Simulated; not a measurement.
# Hg3Ge2S8K2, PBE: a self-consistent calculation at fixed positions

Program: an electronic-structure code (development build), plane waves with its own PAW datasets. The cell is strained, with displaced atoms. It was generated, and needn't be a real material.

## Input

Lengths are in Å, energies in eV and positions fractional. Keys for the starting density, mixing and convergence are left out.

```yaml
crystal:
  lattice:
    - [4.847256, 4.223296, -0.000328]
    - [4.847462, -4.223532, 0.000581]
    - [0.789132, 0.001027, -9.73257]
  atoms:
    - { symbol: Hg, position: [0.592291, 0.36339, 0.511979] }
    - { symbol: Hg, position: [0.136679, 0.871057, 0.510029] }
    - { symbol: Hg, position: [0.475742, 0.482791, 0.006133] }
    - { symbol: Ge, position: [0.103894, 0.437506, 0.260147] }
    - { symbol: Ge, position: [0.571777, 0.899547, 0.729456] }
    - { symbol: S, position: [0.226175, 0.280994, 0.454544] }
    - { symbol: S, position: [0.691793, 0.797905, 0.550526] }
    - { symbol: S, position: [0.237797, 0.272506, 0.076016] }
    - { symbol: S, position: [0.71609, 0.75745, 0.906403] }
    - { symbol: S, position: [0.764686, 0.418671, 0.25529] }
    - { symbol: S, position: [0.586163, 0.249038, 0.741187] }
    - { symbol: S, position: [0.171472, 0.794161, 0.250601] }
    - { symbol: S, position: [0.231377, 0.863721, 0.743473] }
    - { symbol: K, position: [0.627183, 0.91921, 0.228174] }
    - { symbol: K, position: [0.056624, 0.370287, 0.770028] }
kpoints:
  mp_grid: { grid: [3, 3, 2], shift: [0.0, 0.0, 0.5] }
magnetization:
  spin_polarized: false
scf:
  occupations: { method: fermi_dirac }
  lower_state_search: "off"
hamiltonian:
  pseudopotentials: { kind: paw }
  xc: pbe
basis:
  ecutwfc: 420
```

## Result

- Free energy: -60328.9631 eV per cell, -4021.9309 eV per atom (its zero depends on the PAW datasets)
- Energy extrapolated to zero smearing: -60328.9630 eV per cell
- Valence electrons: 154
- k-points at the start of the run: 9
- Spin: not polarised

Electrons near each atom are the smooth valence density's integral over a sphere (radii in Å: Hg 1.40, Ge 1.40, S 1.32, K 1.40). The spheres may overlap, only waves up to 11 Å⁻¹ are summed, and the values aren't ionic charges.

| Atom | Electrons |
|---|---|
| Hg 1 | 18.59 |
| Hg 2 | 18.54 |
| Hg 3 | 18.63 |
| Ge 4 | 13.27 |
| Ge 5 | 13.80 |
| S 6 | 5.35 |
| S 7 | 5.55 |
| S 8 | 5.48 |
| S 9 | 5.39 |
| S 10 | 5.31 |
| S 11 | 5.44 |
| S 12 | 5.21 |
| S 13 | 5.38 |
| K 14 | 7.83 |
| K 15 | 7.82 |

Long-wave Fourier components of the smooth valence density, as its integral over the cell times exp(-iG·r), in electrons:

| h k l | d, Å | Re | Im |
|---|---|---|---|
| 0 0 1 | 9.733 | -21.1 | 2.52 |
| 0 1 0 | 6.360 | -16.6 | -0.51 |
| 1 0 0 | 6.359 | -22.8 | -7.93 |
| 1 0 1 | 5.459 | -21.7 | -15.0 |
| 0 1 1 | 5.458 | -25.6 | 15.3 |
| 0 1 -1 | 5.199 | -11.5 | -19.0 |
| 1 0 -1 | 5.198 | -2.53 | 16.8 |
| 0 0 2 | 4.866 | 6.36 | -7.70 |
| 1 1 0 | 4.832 | 6.73 | 5.40 |
| 1 1 1 | 4.474 | -8.47 | 1.33 |
| 1 -1 0 | 4.223 | 5.63 | -5.05 |
| 1 1 -1 | 4.195 | -20.2 | -0.82 |
| 1 0 2 | 3.968 | -17.3 | 3.25 |
| 0 1 2 | 3.968 | -12.8 | -10.1 |

This state isn't known to be the ground state.
